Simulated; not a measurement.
# Li4Zn2Si2O8, a composed functional: a self-consistent calculation at fixed positions

Program: an electronic-structure code (development build), plane waves with its own PAW datasets. The cell is a slab in vacuum. It was generated, and needn't be a real material.

## Input

Lengths are in Å, energies in eV and positions fractional. Keys for the starting density, mixing and convergence are left out.

```yaml
crystal:
  lattice:
    - [5.124966, 0.0, 0.0]
    - [0.014328, -5.519053, 0.0]
    - [0.0, 0.0, 22.24883709]
  atoms:
    - { symbol: Li, position: [0.016486, 0.335902, 0.46472481] }
    - { symbol: Li, position: [0.505487, 0.692501, 0.45527018] }
    - { symbol: Li, position: [0.015375, 0.340865, 0.59485958] }
    - { symbol: Li, position: [0.490365, 0.660651, 0.6144094] }
    - { symbol: Zn, position: [0.008232, 0.804839, 0.53118268] }
    - { symbol: Zn, position: [0.528095, 0.159507, 0.38575341] }
    - { symbol: Si, position: [0.007078, 0.815599, 0.39191726] }
    - { symbol: Si, position: [0.531929, 0.16887, 0.52602942] }
    - { symbol: O, position: [0.901058, 0.695158, 0.44453279] }
    - { symbol: O, position: [0.418773, 0.36345, 0.47084343] }
    - { symbol: O, position: [0.881493, 0.67713, 0.61795756] }
    - { symbol: O, position: [0.360275, 0.322341, 0.59389093] }
    - { symbol: O, position: [0.923176, 0.135394, 0.38683718] }
    - { symbol: O, position: [0.434361, 0.8883, 0.53000681] }
    - { symbol: O, position: [0.835465, 0.188402, 0.53912184] }
    - { symbol: O, position: [0.347236, 0.855513, 0.38204244] }
kpoints:
  mp_grid: { grid: [4, 3, 1], shift: [0.0, 0.5, 0.0] }
magnetization:
  spin_polarized: false
scf:
  occupations: { method: methfessel_paxton, width: 0.2725 }
  lower_state_search: "off"
hamiltonian:
  pseudopotentials: { kind: paw }
  xc: { exchange: r2scan, correlation: pbe }
efield:
  axis: 3
  dipole_correction: true
  amplitude: -0.216
basis:
  ecutwfc: 500
```

## Result

- Free energy: -13303.5477 eV per cell, -831.4717 eV per atom (its zero depends on the PAW datasets)
- Energy extrapolated to zero smearing: -13303.5343 eV per cell
- Valence electrons: 92
- k-points at the start of the run: 7
- Spin: not polarised

Electrons near each atom are the smooth valence density's integral over a sphere (radii in Å: Li 1.40, Zn 1.40, Si 1.40, O 0.95). The spheres may overlap, only waves up to 11 Å⁻¹ are summed, and the values aren't ionic charges.

| Atom | Electrons |
|---|---|
| Li 1 | 3.05 |
| Li 2 | 3.49 |
| Li 3 | 4.06 |
| Li 4 | 2.79 |
| Zn 5 | 10.98 |
| Zn 6 | 11.20 |
| Si 7 | 5.81 |
| Si 8 | 6.18 |
| O 9 | 5.98 |
| O 10 | 5.75 |
| O 11 | 5.47 |
| O 12 | 5.63 |
| O 13 | 5.68 |
| O 14 | 5.81 |
| O 15 | 5.89 |
| O 16 | 5.74 |

Long-wave Fourier components of the smooth valence density, as the integral over the cell of the density times exp(-iG·r), in electrons:

| h k l | d, Å | Re | Im |
|---|---|---|---|
| 0 0 1 | 22.249 | -79.4 | -6.15 |
| 0 0 2 | 11.124 | 47.7 | 7.76 |
| 0 0 3 | 7.416 | -12.0 | -3.27 |
| 0 0 4 | 5.562 | -12.7 | -5.01 |
| 0 1 0 | 5.519 | 9.69 | 0.91 |
| 0 1 1 | 5.357 | -12.4 | -11.1 |
| 0 1 -1 | 5.357 | -3.24 | 8.25 |
| 1 0 0 | 5.125 | -0.05 | 1.69 |
| 1 0 1 | 4.994 | -1.26 | 4.13 |
| 1 0 -1 | 4.994 | -0.45 | -6.89 |
| 0 1 2 | 4.944 | 9.70 | 15.7 |
| 0 1 -2 | 4.944 | -3.06 | -9.88 |
| 1 0 2 | 4.655 | 3.23 | -7.78 |
| 1 0 -2 | 4.655 | 2.97 | 9.03 |

This state isn't known to be the ground state.
